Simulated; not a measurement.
# Be3C6, a composed functional: a self-consistent calculation at fixed positions

Program: an electronic-structure code (development build), plane waves with its own PAW datasets. The cell is a known structure type with other elements put in, at an estimated volume. It was generated, and needn't be a real material.

## Input

Lengths are in Å, energies in eV and positions fractional. Keys for the starting density, mixing and convergence are left out.

```yaml
crystal:
  lattice:
    - [2.253865, 3.903805, 0.0]
    - [-2.253865, 3.903805, 0.0]
    - [0.0, 0.0, 4.949304]
  atoms:
    - { symbol: Be, position: [0.5, 0.5, 0.0] }
    - { symbol: Be, position: [0.5, 0.0, 0.33333] }
    - { symbol: Be, position: [0.0, 0.5, 0.66667] }
    - { symbol: C, position: [0.211, 0.211, 0.5] }
    - { symbol: C, position: [0.789, 0.422, 0.83333] }
    - { symbol: C, position: [0.578, 0.211, 0.16667] }
    - { symbol: C, position: [0.789, 0.789, 0.5] }
    - { symbol: C, position: [0.211, 0.578, 0.83333] }
    - { symbol: C, position: [0.422, 0.789, 0.16667] }
kpoints:
  mp_grid: { grid: [5, 5, 4], shift: [0.0, 0.0, 0.5] }
magnetization:
  spin_polarized: false
scf:
  occupations: { method: fermi_dirac }
  lower_state_search: "off"
hamiltonian:
  pseudopotentials: { kind: paw }
  xc:
    exchange: { pbe: { weight: 1.0, kappa: 0.845, mu: 0.208 } }
    correlation: { pbe: { weight: 1.0, beta: 0.0865 } }
basis:
  ecutwfc: 420
```

## Result

- Free energy: -1741.6051 eV per cell, -193.5117 eV per atom (its zero depends on the PAW datasets)
- Energy extrapolated to zero smearing: -1741.5382 eV per cell
- Valence electrons: 30
- k-points at the start of the run: 10
- Spin: not polarised

Electrons near each atom are the smooth valence density's integral over a sphere (radii in Å: Be 1.31, C 1.06). The spheres may overlap, only waves up to 11 Å⁻¹ are summed, and the values aren't ionic charges.

| Atom | Electrons |
|---|---|
| Be 1 | 6.06 |
| Be 2 | 6.06 |
| Be 3 | 6.06 |
| C 4 | 3.68 |
| C 5 | 3.68 |
| C 6 | 3.68 |
| C 7 | 3.68 |
| C 8 | 3.68 |
| C 9 | 3.68 |

Long-wave Fourier components of the smooth valence density, as its integral over the cell times exp(-iG·r), in electrons:

| h k l | d, Å | Re | Im |
|---|---|---|---|
| 1 1 0 | 3.904 | -3.45 | 0.00 |
| 0 1 0 | 3.904 | -3.45 | 0.00 |
| 1 0 0 | 3.904 | -3.45 | 0.00 |
| 1 1 1 | 3.065 | 6.90 | 0.00 |
| 1 1 -1 | 3.065 | 6.90 | 0.00 |
| 0 1 1 | 3.065 | -3.45 | -5.97 |
| 0 1 -1 | 3.065 | -3.45 | 5.97 |
| 1 0 1 | 3.065 | -3.45 | 5.97 |
| 1 0 -1 | 3.065 | -3.45 | -5.97 |
| 1 2 0 | 2.254 | -1.45 | 0.00 |
| 2 1 0 | 2.254 | -1.45 | 0.00 |
| 1 -1 0 | 2.254 | -1.45 | 0.00 |
| 0 1 2 | 2.090 | 1.05 | -1.83 |
| 0 1 -2 | 2.090 | 1.05 | 1.83 |

This state isn't known to be the ground state.
